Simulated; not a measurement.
# O8PrCu4Ba2, PBE: a self-consistent calculation at fixed positions

Program: an electronic-structure code (development build), plane waves with its own PAW datasets. The cell is disordered. It was generated, and needn't be a real material.

## Input

Lengths are in Å, energies in eV and positions fractional. Keys for the starting density, mixing and convergence are left out.

```yaml
crystal:
  lattice:
    - [5.978441, 0.481591, 1.617529]
    - [0.702554, 6.890138, 0.654162]
    - [-4.312156, 0.787832, 4.717394]
  atoms:
    - { symbol: O, position: [0.544653, 0.978866, 0.323521] }
    - { symbol: O, position: [0.983848, 0.907652, 0.732386] }
    - { symbol: Pr, position: [0.566375, 0.095283, 0.941074] }
    - { symbol: Cu, position: [0.663257, 0.798309, 0.671662] }
    - { symbol: Cu, position: [0.897121, 0.771916, 0.430413] }
    - { symbol: Cu, position: [0.099018, 0.390201, 0.531974] }
    - { symbol: Cu, position: [0.454145, 0.543126, 0.76311] }
    - { symbol: O, position: [0.984675, 0.119646, 0.558317] }
    - { symbol: O, position: [0.579603, 0.402572, 0.484417] }
    - { symbol: O, position: [0.527962, 0.170676, 0.459501] }
    - { symbol: O, position: [0.04866, 0.63381, 0.799191] }
    - { symbol: O, position: [0.303763, 0.825435, 0.822558] }
    - { symbol: O, position: [0.809394, 0.146865, 0.70677] }
    - { symbol: Ba, position: [0.079006, 0.295504, 0.068024] }
    - { symbol: Ba, position: [0.238615, 0.75079, 0.205508] }
kpoints:
  mp_grid: { grid: [4, 3, 3], shift: [0.5, 0.0, 0.0] }
magnetization:
  spin_polarized: false
scf:
  occupations: { method: fermi_dirac }
  lower_state_search: "off"
hamiltonian:
  pseudopotentials: { kind: paw }
  xc: pbe
basis:
  ecutwfc: 420
```

## Result

- Free energy: -49850.9390 eV per cell, -3323.3959 eV per atom (its zero depends on the PAW datasets)
- Energy extrapolated to zero smearing: -49850.5741 eV per cell
- Valence electrons: 157
- k-points at the start of the run: 18
- Spin: not polarised

Electrons near each atom are the smooth valence density's integral over a sphere (radii in Å: O 0.95, Pr 1.40, Cu 1.40, Ba 1.40). The spheres may overlap, only waves up to 11 Å⁻¹ are summed, and the values aren't ionic charges.

| Atom | Electrons |
|---|---|
| O 1 | 5.59 |
| O 2 | 5.49 |
| Pr 3 | 10.38 |
| Cu 4 | 18.48 |
| Cu 5 | 18.50 |
| Cu 6 | 18.33 |
| Cu 7 | 18.31 |
| O 8 | 5.42 |
| O 9 | 5.42 |
| O 10 | 5.46 |
| O 11 | 5.54 |
| O 12 | 5.46 |
| O 13 | 5.48 |
| Ba 14 | 7.43 |
| Ba 15 | 7.47 |

Long-wave Fourier components of the smooth valence density, as the integral over the cell of the density times exp(-iG·r), in electrons:

| h k l | d, Å | Re | Im |
|---|---|---|---|
| 0 1 0 | 6.619 | -2.08 | 19.2 |
| 0 0 1 | 5.601 | -38.7 | 38.7 |
| 1 0 -1 | 5.363 | -10.7 | -2.49 |
| 1 0 0 | 5.336 | 0.71 | 8.39 |
| 0 1 1 | 4.893 | -3.52 | -14.8 |
| 1 1 0 | 4.888 | -14.4 | 22.4 |
| 1 1 -1 | 4.286 | 17.0 | -23.5 |
| 1 -1 -1 | 4.057 | 3.14 | -23.1 |
| 0 1 -1 | 3.845 | 16.6 | 5.25 |
| 1 -1 0 | 3.675 | 10.6 | 23.3 |
| 0 2 0 | 3.310 | -14.9 | 12.2 |
| 1 1 1 | 3.279 | 23.5 | 2.51 |
| 1 2 0 | 3.258 | -17.2 | 1.51 |
| 0 2 1 | 3.206 | 17.6 | -13.3 |

This state isn't known to be the ground state. Spin polarisation was switched off, and a magnetic state may lie much lower.
